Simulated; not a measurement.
# Bi4Pr2, r2SCAN: a self-consistent calculation at fixed positions

Program: an electronic-structure code (development build), plane waves with its own PAW datasets. The cell is a known structure type with other elements put in, at an estimated volume. It was generated, and needn't be a real material.

## Input

Lengths are in Å, energies in eV and positions fractional. Keys for the starting density, mixing and convergence are left out.

```yaml
crystal:
  lattice:
    - [4.494574, 0.0, 0.0]
    - [0.0, 4.494574, 0.0]
    - [0.0, 0.0, 9.303328]
  atoms:
    - { symbol: Bi, position: [0.0, 0.0, 0.0] }
    - { symbol: Bi, position: [0.5, 0.5, 0.0] }
    - { symbol: Bi, position: [0.5, 0.0, 0.63] }
    - { symbol: Bi, position: [0.0, 0.5, 0.37] }
    - { symbol: Pr, position: [0.5, 0.0, 0.28] }
    - { symbol: Pr, position: [0.0, 0.5, 0.72] }
kpoints:
  mp_grid: { grid: [4, 4, 2], shift: [0.5, 0.5, 0.5] }
magnetization:
  spin_polarized: false
scf:
  occupations: { method: fermi_dirac }
  lower_state_search: "off"
hamiltonian:
  pseudopotentials: { kind: paw }
  xc: r2scan
basis:
  ecutwfc: 500
```

## Result

- Free energy: -63543.2554 eV per cell, -10590.5426 eV per atom (its zero depends on the PAW datasets)
- Energy extrapolated to zero smearing: -63542.9779 eV per cell
- Valence electrons: 86
- k-points at the start of the run: 3
- Spin: not polarised

Electrons near each atom are the smooth valence density's integral over a sphere (radii in Å: Bi 1.40, Pr 1.40). The spheres may overlap, only waves up to 11 Å⁻¹ are summed, and the values aren't ionic charges.

| Atom | Electrons |
|---|---|
| Bi 1 | 12.90 |
| Bi 2 | 12.90 |
| Bi 3 | 12.96 |
| Bi 4 | 12.96 |
| Pr 5 | 10.37 |
| Pr 6 | 10.37 |

Long-wave Fourier components of the smooth valence density, as the integral over the cell of the density times exp(-iG·r), in electrons:

| h k l | d, Å | Re | Im |
|---|---|---|---|
| 0 0 1 | 9.303 | 4.30 | 0.00 |
| 0 0 2 | 4.652 | 4.63 | 0.00 |
| 0 1 1 | 4.047 | 0.00 | -0.23 |
| 0 1 -1 | 4.047 | 0.00 | 0.23 |
| 1 0 1 | 4.047 | 0.00 | 0.23 |
| 1 0 -1 | 4.047 | 0.00 | -0.23 |
| 0 1 2 | 3.232 | 0.00 | -12.6 |
| 0 1 -2 | 3.232 | 0.00 | 12.6 |
| 1 0 2 | 3.232 | 0.00 | 12.6 |
| 1 0 -2 | 3.232 | 0.00 | -12.6 |
| 1 1 0 | 3.178 | -11.9 | 0.00 |
| 1 -1 0 | 3.178 | -11.9 | 0.00 |
| 0 0 3 | 3.101 | 35.0 | 0.00 |
| 1 1 1 | 3.007 | 28.8 | 0.00 |

This state isn't known to be the ground state. Spin polarisation was switched off, and a magnetic state may lie much lower.
